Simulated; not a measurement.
# Cu8P8Na16, r2SCAN: a self-consistent calculation at fixed positions

Program: an electronic-structure code (development build), plane waves with its own PAW datasets. The cell is strained, with displaced atoms. It was generated, and needn't be a real material.

## Input

Lengths are in Å, energies in eV and positions fractional. Keys for the starting density, mixing and convergence are left out.

```yaml
crystal:
  lattice:
    - [8.832682, 0.078025, 5.410327]
    - [4.302161, -3.560267, -5.274924]
    - [-0.063183, 6.93467, -5.204212]
  atoms:
    - { symbol: Cu, position: [0.121322, 0.746609, 0.341602] }
    - { symbol: Cu, position: [0.623562, 0.717803, 0.875976] }
    - { symbol: Cu, position: [0.387911, 0.26012, 0.116334] }
    - { symbol: Cu, position: [0.834147, 0.241908, 0.60932] }
    - { symbol: Cu, position: [0.223411, 0.488207, 0.221752] }
    - { symbol: Cu, position: [0.989363, 0.96494, 0.514732] }
    - { symbol: Cu, position: [0.759698, 0.474442, 0.754363] }
    - { symbol: Cu, position: [0.513803, 0.992606, 0.017363] }
    - { symbol: P, position: [0.366697, 0.247365, 0.86151] }
    - { symbol: P, position: [0.13568, 0.715899, 0.119351] }
    - { symbol: P, position: [0.88259, 0.221237, 0.37604] }
    - { symbol: P, position: [0.600376, 0.758367, 0.598527] }
    - { symbol: P, position: [0.371798, 0.229842, 0.351254] }
    - { symbol: P, position: [0.15216, 0.718541, 0.643012] }
    - { symbol: P, position: [0.89082, 0.258632, 0.877436] }
    - { symbol: P, position: [0.631701, 0.708286, 0.11752] }
    - { symbol: Na, position: [0.154208, 0.346018, 0.517498] }
    - { symbol: Na, position: [0.647162, 0.375574, 0.05351] }
    - { symbol: Na, position: [0.402709, 0.856774, 0.276739] }
    - { symbol: Na, position: [0.888297, 0.841582, 0.778776] }
    - { symbol: Na, position: [0.092433, 0.115402, 0.20974] }
    - { symbol: Na, position: [0.59369, 0.138539, 0.712602] }
    - { symbol: Na, position: [0.333112, 0.580599, 0.957551] }
    - { symbol: Na, position: [0.86265, 0.64015, 0.457146] }
    - { symbol: Na, position: [0.330101, 0.979505, 0.610651] }
    - { symbol: Na, position: [0.0713, 0.473258, 0.852124] }
    - { symbol: Na, position: [0.862928, 0.960147, 0.15153] }
    - { symbol: Na, position: [0.619573, 0.443197, 0.39859] }
    - { symbol: Na, position: [0.39952, 0.553928, 0.606108] }
    - { symbol: Na, position: [0.162912, 0.025314, 0.878173] }
    - { symbol: Na, position: [0.894527, 0.532406, 0.1032] }
    - { symbol: Na, position: [0.668596, 0.039509, 0.381174] }
kpoints:
  mp_grid: { grid: [2, 3, 3], shift: [0.0, 0.0, 0.0] }
magnetization:
  spin_polarized: false
scf:
  occupations: { method: fermi_dirac }
  lower_state_search: "off"
hamiltonian:
  pseudopotentials: { kind: paw }
  xc: r2scan
basis:
  ecutwfc: 500
```

## Result

- Free energy: -82952.0572 eV per cell, -2592.2518 eV per atom (its zero depends on the PAW datasets)
- Energy extrapolated to zero smearing: -82952.0547 eV per cell
- Valence electrons: 336
- k-points at the start of the run: 10
- Spin: not polarised

Electrons near each atom are the smooth valence density's integral over a sphere (radii in Å: Cu 1.40, P 1.39, Na 1.40). The spheres may overlap, only waves up to 11 Å⁻¹ are summed, and the values aren't ionic charges.

| Atom | Electrons |
|---|---|
| Cu 1 | 18.82 |
| Cu 2 | 18.79 |
| Cu 3 | 18.96 |
| Cu 4 | 18.78 |
| Cu 5 | 19.02 |
| Cu 6 | 18.59 |
| Cu 7 | 18.79 |
| Cu 8 | 18.47 |
| P 9 | 4.61 |
| P 10 | 5.39 |
| P 11 | 4.63 |
| P 12 | 4.43 |
| P 13 | 4.64 |
| P 14 | 4.46 |
| P 15 | 4.83 |
| P 16 | 4.72 |
| Na 17 | 8.26 |
| Na 18 | 8.32 |
| Na 19 | 8.27 |
| Na 20 | 8.22 |
| Na 21 | 8.27 |
| Na 22 | 8.25 |
| Na 23 | 8.35 |
| Na 24 | 8.24 |
| Na 25 | 8.24 |
| Na 26 | 8.35 |
| Na 27 | 8.27 |
| Na 28 | 8.31 |
| Na 29 | 8.31 |
| Na 30 | 8.23 |
| Na 31 | 8.31 |
| Na 32 | 8.31 |

Long-wave Fourier components of the smooth valence density, as the integral over the cell of the density times exp(-iG·r), in electrons:

| h k l | d, Å | Re | Im |
|---|---|---|---|
| 1 0 0 | 9.747 | 2.67 | 6.39 |
| 0 0 1 | 8.208 | 3.11 | -4.62 |
| 0 1 0 | 7.607 | -7.33 | -0.68 |
| 1 0 -1 | 7.590 | 3.18 | -4.30 |
| 1 1 0 | 6.429 | 4.31 | 9.86 |
| 0 1 1 | 5.810 | -9.95 | -4.49 |
| 1 -1 0 | 5.641 | -5.24 | -9.14 |
| 1 0 1 | 5.473 | -96.6 | -11.1 |
| 1 1 -1 | 5.461 | -102 | -6.53 |
| 0 1 -1 | 5.374 | -14.1 | 5.20 |
| 1 -1 -1 | 5.288 | 2.53 | -0.11 |
| 2 0 -1 | 4.943 | 15.0 | 1.13 |
| 2 0 0 | 4.873 | -7.53 | -4.11 |
| 1 1 1 | 4.738 | -0.95 | 1.46 |

This state isn't known to be the ground state.
